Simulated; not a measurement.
# IrCo3P4, HSE06: a self-consistent calculation at fixed positions

Program: an electronic-structure code (development build), plane waves with its own PAW datasets. The cell is a crystal's, with a point defect. It was generated, and needn't be a real material.

## Input

Lengths are in Å, energies in eV and positions fractional. Keys for the starting density, mixing and convergence are left out.

```yaml
crystal:
  lattice:
    - [5.768818, -0.003661, -0.007886]
    - [-0.003319, 5.229056, -0.008858]
    - [-0.004621, -0.005726, 3.374849]
  atoms:
    - { symbol: Ir, position: [0.194343, 0.999028, 0.241987] }
    - { symbol: Co, position: [0.803755, 0.995739, 0.742824] }
    - { symbol: Co, position: [0.695495, 0.494753, 0.752081] }
    - { symbol: Co, position: [0.298185, 0.503453, 0.255849] }
    - { symbol: P, position: [0.570178, 0.189138, 0.260212] }
    - { symbol: P, position: [0.423506, 0.814755, 0.760094] }
    - { symbol: P, position: [0.06923, 0.314699, 0.760809] }
    - { symbol: P, position: [0.929818, 0.690047, 0.254682] }
kpoints:
  mp_grid: { grid: [2, 2, 4], shift: [0, 0, 0] }
magnetization:
  spin_polarized: false
scf:
  occupations: { method: fermi_dirac, width: 0.0356 }
hamiltonian:
  pseudopotentials: { kind: paw }
  xc: hse06
total_charge: -2
basis:
  ecutwfc: 420
```

## Result

The hybrid ran on the mesh above. Its free energy and density were then corrected to a 3×4×5 mesh, by adding the change that a PBE run showed between the two meshes.

- Free energy: -30303.3979 eV per cell, -3787.9247 eV per atom (its zero depends on the PAW datasets)
- Valence electrons: 90
- k-points at the start of the run: 12
- Spin: not polarised

Electrons near each atom are the smooth valence density's integral over a sphere (radii in Å: Ir 1.40, Co 1.39, P 1.39). The spheres may overlap, only waves up to 11 Å⁻¹ are summed, and the values aren't ionic charges.

| Atom | Electrons |
|---|---|
| Ir 1 | 16.86 |
| Co 2 | 17.41 |
| Co 3 | 17.33 |
| Co 4 | 17.46 |
| P 5 | 5.10 |
| P 6 | 5.25 |
| P 7 | 5.19 |
| P 8 | 5.25 |

Long-wave Fourier components of the smooth valence density, as its integral over the cell times exp(-iG·r), in electrons:

| h k l | d, Å | Re | Im |
|---|---|---|---|
| 1 0 0 | 5.769 | 0.34 | 0.73 |
| 0 1 0 | 5.229 | -1.22 | 0.33 |
| 1 -1 0 | 3.877 | 13.6 | 1.72 |
| 1 1 0 | 3.872 | 14.7 | 2.33 |
| 0 0 1 | 3.375 | -0.28 | 2.36 |
| 1 0 -1 | 2.917 | 42.0 | -0.96 |
| 1 0 1 | 2.909 | -41.6 | -0.20 |
| 2 0 0 | 2.884 | -33.1 | 0.88 |
| 0 1 -1 | 2.840 | -0.23 | -2.86 |
| 0 1 1 | 2.831 | 0.61 | 2.90 |
| 0 2 0 | 2.615 | 40.4 | 1.11 |
| 1 1 -1 | 2.550 | -6.87 | -2.84 |
| 1 -1 1 | 2.546 | -0.39 | 0.29 |
| 1 -1 -1 | 2.545 | 0.14 | -2.79 |

This state isn't known to be the ground state.
